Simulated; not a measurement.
# CrAg2Cl6PrPb3, PBEsol: a self-consistent calculation at fixed positions

Program: an electronic-structure code (development build), plane waves with its own PAW datasets. The cell is a stack of two films. It was generated, and needn't be a real material.

## Input

Lengths are in Å, energies in eV and positions fractional. Keys for the starting density, mixing and convergence are left out.

```yaml
crystal:
  lattice:
    - [6.568623, 0.010012, 0.031233]
    - [3.275641, -5.627271, 0.106552]
    - [0.041529, -0.139617, 8.756232]
  atoms:
    - { symbol: Cr, position: [0.531446, 0.11802, 0.294372] }
    - { symbol: Ag, position: [0.834809, 0.470605, 0.177138] }
    - { symbol: Ag, position: [0.170587, 0.8026, 0.431641] }
    - { symbol: Cl, position: [0.396406, 0.471554, 0.154696] }
    - { symbol: Cl, position: [0.81635, 0.83929, 0.130464] }
    - { symbol: Cl, position: [0.207117, 0.082836, 0.140357] }
    - { symbol: Cl, position: [0.508585, 0.843525, 0.465459] }
    - { symbol: Cl, position: [0.179296, 0.367087, 0.421732] }
    - { symbol: Cl, position: [0.767829, 0.129202, 0.422656] }
    - { symbol: Pr, position: [0.12627, 0.901145, 0.798785] }
    - { symbol: Pb, position: [0.630991, 0.902954, 0.791307] }
    - { symbol: Pb, position: [0.088661, 0.434453, 0.80409] }
    - { symbol: Pb, position: [0.656949, 0.383956, 0.777976] }
kpoints:
  mp_grid: { grid: [3, 3, 2], shift: [0.5, 0.0, 0.0] }
magnetization:
  spin_polarized: false
scf:
  occupations: { method: fermi_dirac, width: 0.04 }
  lower_state_search: "off"
hamiltonian:
  pseudopotentials: { kind: paw }
  xc: pbesol
basis:
  ecutwfc: 420
```

## Result

- Free energy: -66868.2716 eV per cell, -5143.7132 eV per atom (its zero depends on the PAW datasets)
- Energy extrapolated to zero smearing: -66868.1760 eV per cell
- Valence electrons: 149
- k-points at the start of the run: 10
- Spin: not polarised

Electrons near each atom are the smooth valence density's integral over a sphere (radii in Å: Cr 1.40, Ag 1.40, Cl 1.28, Pr 1.40, Pb 1.40). The spheres may overlap, only waves up to 11 Å⁻¹ are summed, and the values aren't ionic charges.

| Atom | Electrons |
|---|---|
| Cr 1 | 13.93 |
| Ag 2 | 17.96 |
| Ag 3 | 17.99 |
| Cl 4 | 6.18 |
| Cl 5 | 6.25 |
| Cl 6 | 6.18 |
| Cl 7 | 6.25 |
| Cl 8 | 6.19 |
| Cl 9 | 6.46 |
| Pr 10 | 10.41 |
| Pb 11 | 12.03 |
| Pb 12 | 12.03 |
| Pb 13 | 12.05 |

Long-wave Fourier components of the smooth valence density, as its integral over the cell times exp(-iG·r), in electrons:

| h k l | d, Å | Re | Im |
|---|---|---|---|
| 0 0 1 | 8.752 | -4.29 | -10.8 |
| 1 0 0 | 5.682 | 3.65 | 3.99 |
| 1 1 0 | 5.665 | -3.36 | 0.39 |
| 0 1 0 | 5.630 | 1.93 | 1.80 |
| 1 1 1 | 4.810 | -12.5 | -4.70 |
| 0 1 1 | 4.806 | -21.2 | -8.92 |
| 1 0 -1 | 4.783 | 3.48 | 12.6 |
| 1 0 1 | 4.748 | 5.27 | 18.3 |
| 1 1 -1 | 4.704 | -14.3 | -14.4 |
| 0 1 -1 | 4.667 | -9.13 | -8.95 |
| 0 0 2 | 4.376 | -34.9 | 20.8 |
| 0 1 2 | 3.510 | 4.75 | 33.5 |
| 1 1 2 | 3.505 | -1.95 | 8.55 |
| 1 0 -2 | 3.480 | -8.00 | -17.2 |

This state isn't known to be the ground state.
